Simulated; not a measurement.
# AuO6YSr2, r2SCAN: a self-consistent calculation at fixed positions

Program: an electronic-structure code (development build), plane waves with its own PAW datasets. The cell is disordered. It was generated, and needn't be a real material.

## Input

Lengths are in Å, energies in eV and positions fractional. Keys for the starting density, mixing and convergence are left out.

```yaml
crystal:
  lattice:
    - [6.070141, 0.012028, -0.05301]
    - [-1.426557, 5.295512, -0.978975]
    - [-0.23916, -0.739491, 5.055892]
  atoms:
    - { symbol: Au, position: [0.18119, 0.997827, 0.867421] }
    - { symbol: O, position: [0.993589, 0.060766, 0.222727] }
    - { symbol: O, position: [0.281657, 0.128242, 0.375987] }
    - { symbol: O, position: [0.179286, 0.412633, 0.227297] }
    - { symbol: O, position: [0.63497, 0.001402, 0.360731] }
    - { symbol: O, position: [0.416104, 0.466988, 0.47924] }
    - { symbol: O, position: [0.202617, 0.783844, 0.258002] }
    - { symbol: "Y", position: [0.755482, 0.573126, 0.227132] }
    - { symbol: Sr, position: [0.654735, 0.931653, 0.837454] }
    - { symbol: Sr, position: [0.043342, 0.412047, 0.694516] }
kpoints:
  mp_grid: { grid: [3, 4, 4], shift: [0.0, 0.5, 0.5] }
magnetization:
  spin_polarized: false
scf:
  occupations: { method: fermi_dirac }
  lower_state_search: "off"
hamiltonian:
  pseudopotentials: { kind: paw }
  xc: r2scan
basis:
  ecutwfc: 500
```

## Result

- Free energy: -27530.5650 eV per cell, -2753.0565 eV per atom (its zero depends on the PAW datasets)
- Energy extrapolated to zero smearing: -27530.4790 eV per cell
- Valence electrons: 86
- k-points at the start of the run: 24
- Spin: not polarised

Electrons near each atom are the smooth valence density's integral over a sphere (radii in Å: Au 1.40, O 0.95, Y 1.40, Sr 1.40). The spheres may overlap, only waves up to 11 Å⁻¹ are summed, and the values aren't ionic charges.

| Atom | Electrons |
|---|---|
| Au 1 | 17.87 |
| O 2 | 5.50 |
| O 3 | 5.38 |
| O 4 | 5.43 |
| O 5 | 5.48 |
| O 6 | 5.48 |
| O 7 | 5.41 |
| Y 8 | 8.70 |
| Sr 9 | 8.13 |
| Sr 10 | 8.12 |

Long-wave Fourier components of the smooth valence density, as its integral over the cell times exp(-iG·r), in electrons:

| h k l | d, Å | Re | Im |
|---|---|---|---|
| 1 0 0 | 5.814 | 10.2 | -16.4 |
| 0 1 0 | 5.099 | 14.8 | -1.41 |
| 0 0 1 | 4.832 | 1.41 | -8.02 |
| 1 -1 0 | 4.519 | 8.59 | -2.85 |
| 0 1 -1 | 4.265 | 11.5 | -3.83 |
| 1 0 -1 | 4.006 | 4.93 | -3.61 |
| 1 -1 1 | 3.636 | 1.24 | -10.9 |
| 1 0 1 | 3.481 | 11.5 | 0.27 |
| 1 1 0 | 3.388 | -5.14 | -9.65 |
| 1 1 -1 | 3.270 | -1.67 | -7.95 |
| 0 1 1 | 3.048 | 11.3 | 11.8 |
| 1 -1 -1 | 3.043 | 0.55 | -4.13 |
| 2 0 0 | 2.907 | -14.3 | -19.3 |
| 2 -1 0 | 2.903 | -10.6 | -8.52 |

This state isn't known to be the ground state.
